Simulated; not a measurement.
# BGe3Nd, a composed functional: a self-consistent calculation at fixed positions

Program: an electronic-structure code (development build), plane waves with its own PAW datasets. The cell is a known structure type with other elements put in, at an estimated volume. It was generated, and needn't be a real material.

## Input

Lengths are in Å, energies in eV and positions fractional. Keys for the starting density, mixing and convergence are left out.

```yaml
crystal:
  lattice:
    - [4.313966, 0.0, 0.0]
    - [0.0, 4.313966, 0.0]
    - [0.0, 0.0, 4.313966]
  atoms:
    - { symbol: B, position: [0.5, 0.5, 0.5] }
    - { symbol: Ge, position: [0.0, 0.5, 0.5] }
    - { symbol: Ge, position: [0.5, 0.0, 0.5] }
    - { symbol: Ge, position: [0.5, 0.5, 0.0] }
    - { symbol: Nd, position: [0.0, 0.0, 0.0] }
kpoints:
  mp_grid: { grid: [4, 4, 4], shift: [0.0, 0.0, 0.0] }
magnetization:
  spin_polarized: false
scf:
  occupations: { method: fermi_dirac }
  lower_state_search: "off"
hamiltonian:
  pseudopotentials: { kind: paw }
  xc:
    exchange: { pbe: { weight: 1.0, kappa: 1.024, mu: 0.2568 } }
    correlation: pbe
basis:
  ecutwfc: 420
```

## Result

- Free energy: -20477.6394 eV per cell, -4095.5279 eV per atom (its zero depends on the PAW datasets)
- Energy extrapolated to zero smearing: -20477.4118 eV per cell
- Valence electrons: 59
- k-points at the start of the run: 10
- Spin: not polarised

Electrons near each atom are the smooth valence density's integral over a sphere (radii in Å: B 1.15, Ge 1.40, Nd 1.40). The spheres may overlap, only waves up to 11 Å⁻¹ are summed, and the values aren't ionic charges.

| Atom | Electrons |
|---|---|
| B 1 | 2.88 |
| Ge 2 | 13.21 |
| Ge 3 | 13.21 |
| Ge 4 | 13.21 |
| Nd 5 | 11.71 |

Long-wave Fourier components of the smooth valence density, as its integral over the cell times exp(-iG·r), in electrons:

| h k l | d, Å | Re | Im |
|---|---|---|---|
| 0 0 1 | 4.314 | -4.11 | 0.00 |
| 0 1 0 | 4.314 | -4.11 | 0.00 |
| 1 0 0 | 4.314 | -4.11 | 0.00 |
| 0 1 1 | 3.050 | -1.70 | 0.00 |
| 0 1 -1 | 3.050 | -1.70 | 0.00 |
| 1 0 1 | 3.050 | -1.70 | 0.00 |
| 1 0 -1 | 3.050 | -1.70 | 0.00 |
| 1 1 0 | 3.050 | -1.70 | 0.00 |
| 1 -1 0 | 3.050 | -1.70 | 0.00 |
| 1 1 1 | 2.491 | 29.7 | 0.00 |
| 1 1 -1 | 2.491 | 29.7 | 0.00 |
| 1 -1 1 | 2.491 | 29.7 | 0.00 |
| 1 -1 -1 | 2.491 | 29.7 | 0.00 |
| 0 0 2 | 2.157 | 27.6 | 0.00 |

This state isn't known to be the ground state.
